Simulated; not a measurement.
# PbF2, r2SCAN: a self-consistent calculation at fixed positions

Program: an electronic-structure code (development build), plane waves with its own PAW datasets. The cell is strained, with displaced atoms. It was generated, and needn't be a real material.

## Input

Lengths are in Å, energies in eV and positions fractional. Keys for the starting density, mixing and convergence are left out.

```yaml
crystal:
  lattice:
    - [0.036299, 2.869012, 3.022093]
    - [2.976532, 0.009669, 3.048722]
    - [2.929644, 2.848754, 0.056557]
  atoms:
    - { symbol: Pb, position: [0.029861, 0.995516, 0.004084] }
    - { symbol: F, position: [0.311691, 0.143344, 0.249769] }
    - { symbol: F, position: [0.756684, 0.691566, 0.838299] }
kpoints:
  mp_grid: { grid: [5, 5, 5], shift: [0.5, 0.0, 0.5] }
magnetization:
  spin_polarized: false
scf:
  occupations: { method: fermi_dirac }
  lower_state_search: "off"
hamiltonian:
  pseudopotentials: { kind: paw }
  xc: r2scan
basis:
  ecutwfc: 500
```

## Result

- Free energy: -13541.9797 eV per cell, -4513.9932 eV per atom (its zero depends on the PAW datasets)
- Energy extrapolated to zero smearing: -13541.9797 eV per cell
- Valence electrons: 28
- k-points at the start of the run: 63
- Spin: not polarised

Electrons near each atom are the smooth valence density's integral over a sphere (radii in Å: Pb 1.40, F 0.96). The spheres may overlap, only waves up to 11 Å⁻¹ are summed, and the values aren't ionic charges.

| Atom | Electrons |
|---|---|
| Pb 1 | 11.79 |
| F 2 | 6.73 |
| F 3 | 6.72 |

Long-wave Fourier components of the smooth valence density, as its integral over the cell times exp(-iG·r), in electrons:

| h k l | d, Å | Re | Im |
|---|---|---|---|
| 1 1 1 | 3.421 | 5.28 | -1.57 |
| 0 1 0 | 3.406 | 9.92 | 1.19 |
| 1 0 0 | 3.368 | 6.21 | -1.12 |
| 0 0 1 | 3.337 | 11.3 | -1.11 |
| 1 1 0 | 3.006 | -3.20 | -4.49 |
| 0 1 1 | 2.934 | -2.38 | -2.35 |
| 1 0 1 | 2.854 | -2.51 | 3.56 |
| 1 2 1 | 2.130 | 11.5 | 3.35 |
| 2 1 1 | 2.080 | 12.5 | -3.23 |
| 1 0 -1 | 2.071 | 12.0 | -0.29 |
| 0 1 -1 | 2.059 | 10.3 | 6.09 |
| 1 -1 0 | 2.050 | 10.2 | -6.20 |
| 1 1 2 | 2.042 | 11.3 | -2.67 |
| 2 2 1 | 1.819 | 4.98 | -0.67 |

This state isn't known to be the ground state.
